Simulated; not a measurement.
# Pt4Cr4Sr4, a composed functional: a self-consistent calculation at fixed positions

Program: an electronic-structure code (development build), plane waves with its own PAW datasets. The cell is a known structure type with other elements put in, at an estimated volume. It was generated, and needn't be a real material.

## Input

Lengths are in Å, energies in eV and positions fractional. Keys for the starting density, mixing and convergence are left out.

```yaml
crystal:
  lattice:
    - [7.144157, 0.0, 0.0]
    - [0.0, 4.400964, 0.0]
    - [0.0, 0.0, 7.475861]
  atoms:
    - { symbol: Pt, position: [0.29831, 0.25, 0.39391] }
    - { symbol: Pt, position: [0.20169, 0.75, 0.89391] }
    - { symbol: Pt, position: [0.79831, 0.25, 0.10609] }
    - { symbol: Pt, position: [0.70169, 0.75, 0.60609] }
    - { symbol: Cr, position: [0.16234, 0.25, 0.07482] }
    - { symbol: Cr, position: [0.33766, 0.75, 0.57482] }
    - { symbol: Cr, position: [0.66234, 0.25, 0.42518] }
    - { symbol: Cr, position: [0.83766, 0.75, 0.92518] }
    - { symbol: Sr, position: [0.0183, 0.25, 0.68232] }
    - { symbol: Sr, position: [0.4817, 0.75, 0.18232] }
    - { symbol: Sr, position: [0.5183, 0.25, 0.81768] }
    - { symbol: Sr, position: [0.9817, 0.75, 0.31768] }
kpoints:
  mp_grid: { grid: [3, 4, 3], shift: [0.0, 0.0, 0.5] }
magnetization:
  spin_polarized: false
scf:
  occupations: { method: fermi_dirac, width: 0.0683 }
  lower_state_search: "off"
hamiltonian:
  pseudopotentials: { kind: paw }
  xc: { exchange: r2scan, correlation: pbesol }
basis:
  ecutwfc: 500
```

## Result

- Free energy: -77990.2089 eV per cell, -6499.1841 eV per atom (its zero depends on the PAW datasets)
- Energy extrapolated to zero smearing: -77990.1115 eV per cell
- Valence electrons: 168
- k-points at the start of the run: 12
- Spin: not polarised

Electrons near each atom are the smooth valence density's integral over a sphere (radii in Å: Pt 1.40, Cr 1.40, Sr 1.40). The spheres may overlap, only waves up to 11 Å⁻¹ are summed, and the values aren't ionic charges.

| Atom | Electrons |
|---|---|
| Pt 1 | 17.19 |
| Pt 2 | 17.19 |
| Pt 3 | 17.19 |
| Pt 4 | 17.19 |
| Cr 5 | 13.34 |
| Cr 6 | 13.34 |
| Cr 7 | 13.34 |
| Cr 8 | 13.34 |
| Sr 9 | 8.25 |
| Sr 10 | 8.25 |
| Sr 11 | 8.25 |
| Sr 12 | 8.25 |

Long-wave Fourier components of the smooth valence density, as its integral over the cell times exp(-iG·r), in electrons:

| h k l | d, Å | Re | Im |
|---|---|---|---|
| 1 0 1 | 5.165 | 24.6 | 0.00 |
| 1 0 -1 | 5.165 | 24.6 | 0.00 |
| 0 1 1 | 3.793 | -30.1 | 0.00 |
| 0 1 -1 | 3.793 | 30.1 | 0.00 |
| 0 0 2 | 3.738 | 21.7 | 0.00 |
| 2 0 0 | 3.572 | -38.5 | 0.00 |
| 1 1 1 | 3.350 | 6.50 | 0.00 |
| 1 1 -1 | 3.350 | 6.50 | 0.00 |
| 1 -1 1 | 3.350 | -6.50 | 0.00 |
| 1 -1 -1 | 3.350 | -6.50 | 0.00 |
| 1 0 2 | 3.312 | 14.9 | 0.00 |
| 1 0 -2 | 3.312 | -14.9 | 0.00 |
| 2 0 1 | 3.223 | 4.64 | 0.00 |
| 2 0 -1 | 3.223 | -4.64 | 0.00 |

This state isn't known to be the ground state.
